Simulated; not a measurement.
# K2SrAlF6, RPBE: a self-consistent calculation at fixed positions

Program: an electronic-structure code (development build), plane waves with its own PAW datasets. The cell is disordered. It was generated, and needn't be a real material.

## Input

Lengths are in Å, energies in eV and positions fractional. Keys for the starting density, mixing and convergence are left out.

```yaml
crystal:
  lattice:
    - [5.127683, 0.244518, 0.367559]
    - [0.009697, 4.623096, 0.118151]
    - [-0.631548, -0.447228, 6.36288]
  atoms:
    - { symbol: K, position: [0.194817, 0.965916, 0.209477] }
    - { symbol: K, position: [0.263825, 0.478856, 0.795467] }
    - { symbol: Sr, position: [0.719314, 0.688859, 0.476664] }
    - { symbol: Al, position: [0.778028, 0.19738, 0.735425] }
    - { symbol: F, position: [0.626181, 0.252467, 0.018037] }
    - { symbol: F, position: [0.843818, 0.738126, 0.927203] }
    - { symbol: F, position: [0.773429, 0.261291, 0.240131] }
    - { symbol: F, position: [0.574534, 0.932771, 0.901575] }
    - { symbol: F, position: [0.939302, 0.44045, 0.081009] }
    - { symbol: F, position: [0.424028, 0.426327, 0.170944] }
kpoints:
  mp_grid: { grid: [4, 4, 3], shift: [0.5, 0.0, 0.0] }
magnetization:
  spin_polarized: false
scf:
  occupations: { method: cold, width: 0.0899 }
  lower_state_search: "off"
hamiltonian:
  pseudopotentials: { kind: paw }
  xc: rpbe
basis:
  ecutwfc: 420
```

## Result

- Free energy: -12020.9699 eV per cell, -1202.0970 eV per atom (its zero depends on the PAW datasets)
- Energy extrapolated to zero smearing: -12020.9694 eV per cell
- Valence electrons: 73
- k-points at the start of the run: 24
- Spin: not polarised

Electrons near each atom are the smooth valence density's integral over a sphere (radii in Å: K 1.40, Sr 1.40, Al 1.40, F 0.96). The spheres may overlap, only waves up to 11 Å⁻¹ are summed, and the values aren't ionic charges.

| Atom | Electrons |
|---|---|
| K 1 | 7.91 |
| K 2 | 7.99 |
| Sr 3 | 8.09 |
| Al 4 | 2.23 |
| F 5 | 6.91 |
| F 6 | 6.72 |
| F 7 | 6.80 |
| F 8 | 6.80 |
| F 9 | 6.74 |
| F 10 | 6.76 |

Long-wave Fourier components of the smooth valence density, as its integral over the cell times exp(-iG·r), in electrons:

| h k l | d, Å | Re | Im |
|---|---|---|---|
| 0 0 1 | 6.401 | 23.4 | -8.96 |
| 1 0 0 | 5.138 | -4.80 | 13.6 |
| 0 1 0 | 4.614 | -9.08 | -3.66 |
| 1 0 -1 | 4.063 | -2.95 | 4.80 |
| 1 0 1 | 3.952 | -0.41 | 0.41 |
| 0 1 -1 | 3.822 | 8.75 | -7.17 |
| 0 1 1 | 3.669 | -12.2 | -6.54 |
| 1 1 0 | 3.522 | -2.61 | 4.67 |
| 1 -1 0 | 3.350 | -2.26 | -3.35 |
| 0 0 2 | 3.200 | -0.11 | -0.22 |
| 1 1 -1 | 3.156 | 7.69 | 22.3 |
| 1 1 1 | 3.020 | -11.6 | -5.68 |
| 1 -1 1 | 2.984 | -19.7 | 0.51 |
| 1 -1 -1 | 2.953 | 1.47 | -5.22 |

This state isn't known to be the ground state.
